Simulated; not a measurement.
# O8Ta2Lu2, PBE: a self-consistent calculation at fixed positions

Program: an electronic-structure code (development build), plane waves with its own PAW datasets. The cell matches entry 1530904 of the Crystallography Open Database, at 0.990 times its volume per atom.

## Input

Lengths are in Å, energies in eV and positions fractional. Keys for the starting density, mixing and convergence are left out.

```yaml
crystal:
  lattice:
    - [5.221609, 0.0, 0.0]
    - [0.0, 5.404963, 0.0]
    - [-0.534268, 0.0, 5.015864]
  atoms:
    - { symbol: O, position: [0.0995, 0.0844, 0.2505] }
    - { symbol: O, position: [0.4005, 0.0844, 0.7495] }
    - { symbol: O, position: [0.9005, 0.9156, 0.7495] }
    - { symbol: O, position: [0.5995, 0.9156, 0.2505] }
    - { symbol: O, position: [0.5018, 0.433, 0.2704] }
    - { symbol: O, position: [0.9982, 0.433, 0.7296] }
    - { symbol: O, position: [0.4982, 0.567, 0.7296] }
    - { symbol: O, position: [0.0018, 0.567, 0.2704] }
    - { symbol: Ta, position: [0.25, 0.3038, 0.0] }
    - { symbol: Ta, position: [0.75, 0.6962, 0.0] }
    - { symbol: Lu, position: [0.25, 0.7681, 0.5] }
    - { symbol: Lu, position: [0.75, 0.2319, 0.5] }
kpoints:
  mp_grid: { grid: [4, 4, 4], shift: [0.5, 0.0, 0.0] }
magnetization:
  spin_polarized: false
scf:
  occupations: { method: fermi_dirac, width: 0.0538 }
  lower_state_search: "off"
hamiltonian:
  pseudopotentials: { kind: paw }
  xc: pbe
basis:
  ecutwfc: 420
```

## Result

- Free energy: -53883.6447 eV per cell, -4490.3037 eV per atom (its zero depends on the PAW datasets)
- Energy extrapolated to zero smearing: -53883.6447 eV per cell
- Valence electrons: 124
- k-points at the start of the run: 24
- Spin: not polarised

Electrons near each atom are the smooth valence density's integral over a sphere (radii in Å: O 0.95, Ta 1.40, Lu 1.40). The spheres may overlap, only waves up to 11 Å⁻¹ are summed, and the values aren't ionic charges.

| Atom | Electrons |
|---|---|
| O 1 | 5.73 |
| O 2 | 5.73 |
| O 3 | 5.73 |
| O 4 | 5.73 |
| O 5 | 5.87 |
| O 6 | 5.87 |
| O 7 | 5.87 |
| O 8 | 5.87 |
| Ta 9 | 11.75 |
| Ta 10 | 11.75 |
| Lu 11 | 23.42 |
| Lu 12 | 23.42 |

Long-wave Fourier components of the smooth valence density, as its integral over the cell times exp(-iG·r), in electrons:

| h k l | d, Å | Re | Im |
|---|---|---|---|
| 0 1 0 | 5.405 | -2.61 | 0.00 |
| 0 0 1 | 5.016 | -26.2 | 0.00 |
| 1 1 0 | 3.744 | 17.2 | 0.00 |
| 1 -1 0 | 3.744 | -17.2 | 0.00 |
| 0 1 1 | 3.677 | -7.14 | 0.00 |
| 0 1 -1 | 3.677 | -7.14 | 0.00 |
| 1 1 -1 | 3.117 | -47.6 | 0.00 |
| 1 -1 -1 | 3.117 | 47.6 | 0.00 |
| 1 1 1 | 2.896 | -45.2 | 0.00 |
| 1 -1 1 | 2.896 | 45.2 | 0.00 |
| 0 2 0 | 2.703 | -21.0 | 0.00 |
| 2 0 0 | 2.596 | -20.8 | 0.00 |
| 0 0 2 | 2.508 | 9.72 | 0.00 |
| 2 0 -1 | 2.412 | 33.2 | 0.00 |

This state isn't known to be the ground state.
